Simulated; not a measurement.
# Rb2P2H8, a composed functional: a self-consistent calculation at fixed positions

Program: an electronic-structure code (development build), plane waves with its own PAW datasets. The cell is a known structure type with other elements put in, then strained and with its atoms displaced. It was generated, and needn't be a real material.

## Input

Lengths are in Å, energies in eV and positions fractional. Keys for the starting density, mixing and convergence are left out.

```yaml
crystal:
  lattice:
    - [0.075122, 5.252407, -0.091348]
    - [5.441537, 0.075122, 0.099354]
    - [2.680762, 2.735082, -4.222091]
  atoms:
    - { symbol: Rb, position: [0.236169, 0.234235, 0.536163] }
    - { symbol: Rb, position: [0.774171, 0.777104, 0.456111] }
    - { symbol: P, position: [0.499909, 0.999506, 0.000997] }
    - { symbol: P, position: [0.010779, 0.500553, 0.996731] }
    - { symbol: H, position: [0.453616, 0.2051, 0.834837] }
    - { symbol: H, position: [0.804751, 0.297614, 0.146271] }
    - { symbol: H, position: [0.70063, 0.954062, 0.843351] }
    - { symbol: H, position: [0.038154, 0.54331, 0.167807] }
    - { symbol: H, position: [0.537615, 0.04664, 0.170193] }
    - { symbol: H, position: [0.194788, 0.458333, 0.841932] }
    - { symbol: H, position: [0.293564, 0.794769, 0.158701] }
    - { symbol: H, position: [0.948147, 0.700781, 0.843108] }
kpoints:
  mp_grid: { grid: [4, 4, 4], shift: [0.5, 0.0, 0.0] }
magnetization:
  spin_polarized: false
scf:
  occupations: { method: fermi_dirac }
  lower_state_search: "off"
hamiltonian:
  pseudopotentials: { kind: paw }
  xc: { exchange: r2scan, correlation: pbe }
basis:
  ecutwfc: 500
```

## Result

- Free energy: -8183.9833 eV per cell, -681.9986 eV per atom (its zero depends on the PAW datasets)
- Energy extrapolated to zero smearing: -8183.9210 eV per cell
- Valence electrons: 36
- k-points at the start of the run: 32
- Spin: not polarised

Electrons near each atom are the smooth valence density's integral over a sphere (radii in Å: Rb 1.40, P 1.39, H 0.66). The spheres may overlap, only waves up to 11 Å⁻¹ are summed, and the values aren't ionic charges.

| Atom | Electrons |
|---|---|
| Rb 1 | 7.62 |
| Rb 2 | 7.62 |
| P 3 | 6.53 |
| P 4 | 6.60 |
| H 5 | 0.97 |
| H 6 | 1.00 |
| H 7 | 1.08 |
| H 8 | 1.00 |
| H 9 | 0.97 |
| H 10 | 1.14 |
| H 11 | 1.00 |
| H 12 | 0.97 |

Long-wave Fourier components of the smooth valence density, as its integral over the cell times exp(-iG·r), in electrons:

| h k l | d, Å | Re | Im |
|---|---|---|---|
| 0 1 0 | 4.651 | 1.66 | -0.02 |
| 1 0 1 | 4.529 | 1.64 | -0.16 |
| 0 1 1 | 4.496 | 1.39 | -0.11 |
| 1 0 0 | 4.389 | 1.50 | -0.29 |
| 0 0 1 | 4.222 | -1.90 | -0.26 |
| 1 1 1 | 3.832 | 2.37 | -0.43 |
| 1 -1 0 | 3.723 | 2.22 | 0.16 |
| 1 -1 1 | 2.865 | -12.3 | 1.95 |
| 1 1 0 | 2.839 | -12.2 | 2.55 |
| 1 1 2 | 2.837 | -11.9 | -2.09 |
| 1 -1 -1 | 2.725 | -11.4 | -1.68 |
| 0 2 1 | 2.719 | 9.79 | -0.27 |
| 2 0 1 | 2.624 | 9.36 | -0.45 |
| 0 1 -1 | 2.539 | -2.42 | 0.20 |

This state isn't known to be the ground state.
